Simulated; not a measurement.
# SeCd2, PBE with spin-orbit coupling: a self-consistent calculation at fixed positions

Program: an electronic-structure code (development build), plane waves with its own PAW datasets. The cell is a known structure type with other elements put in, at an estimated volume. It was generated, and needn't be a real material.

## Input

Lengths are in Å, energies in eV and positions fractional. Keys for the starting density, mixing and convergence are left out.

```yaml
crystal:
  lattice:
    - [1.72096, 2.980799, 0.0]
    - [-3.441931, 0.0, 0.0]
    - [0.0, 0.0, 6.575547]
  atoms:
    - { symbol: Se, position: [0.0, 0.0, 0.0] }
    - { symbol: Cd, position: [0.3333, 0.6666, 0.3049] }
    - { symbol: Cd, position: [0.6667, 0.3334, 0.6951] }
kpoints:
  mp_grid: { grid: [6, 6, 3], shift: [0.0, 0.0, 0.5] }
magnetization:
  noncollinear: true
  spin_orbit: true
scf:
  occupations: { method: fermi_dirac, width: 0.0643 }
hamiltonian:
  pseudopotentials: { kind: paw_fr }
  xc: pbe
basis:
  ecutwfc: 420
```

## Result

- Free energy: -21983.5682 eV per cell, -7327.8561 eV per atom (its zero depends on the PAW datasets)
- Energy extrapolated to zero smearing: -21983.5566 eV per cell
- Valence electrons: 56
- k-points at the start of the run: 34
- Spin: spinor wavefunctions, with every site's spin moment under 0.01 μB

Electrons near each atom are the smooth valence density's integral over a sphere (radii in Å: Se 1.40, Cd 1.40). The spheres may overlap, only waves up to 11 Å⁻¹ are summed, and the values aren't ionic charges.

| Atom | Electrons |
|---|---|
| Se 1 | 15.00 |
| Cd 2 | 18.64 |
| Cd 3 | 18.64 |

Long-wave Fourier components of the smooth valence density, as its integral over the cell times exp(-iG·r), in electrons:

| h k l | d, Å | Re | Im |
|---|---|---|---|
| 0 0 1 | 6.575 | 2.34 | 0.00 |
| 0 0 2 | 3.288 | -10.2 | 0.00 |
| 0 1 0 | 2.981 | -2.58 | 0.00 |
| 1 0 0 | 2.981 | -2.57 | 0.00 |
| 1 -1 0 | 2.981 | -2.57 | 0.00 |
| 0 1 1 | 2.715 | 34.8 | 0.00 |
| 0 1 -1 | 2.715 | -5.98 | 0.00 |
| 1 0 1 | 2.715 | -5.99 | 0.00 |
| 1 0 -1 | 2.715 | 34.8 | 0.00 |
| 1 -1 1 | 2.715 | 34.8 | 0.00 |
| 1 -1 -1 | 2.715 | -5.99 | 0.00 |
| 0 1 2 | 2.208 | 5.10 | 0.00 |
| 0 1 -2 | 2.208 | 28.0 | 0.00 |
| 1 0 2 | 2.208 | 28.0 | 0.00 |

This state isn't known to be the ground state.
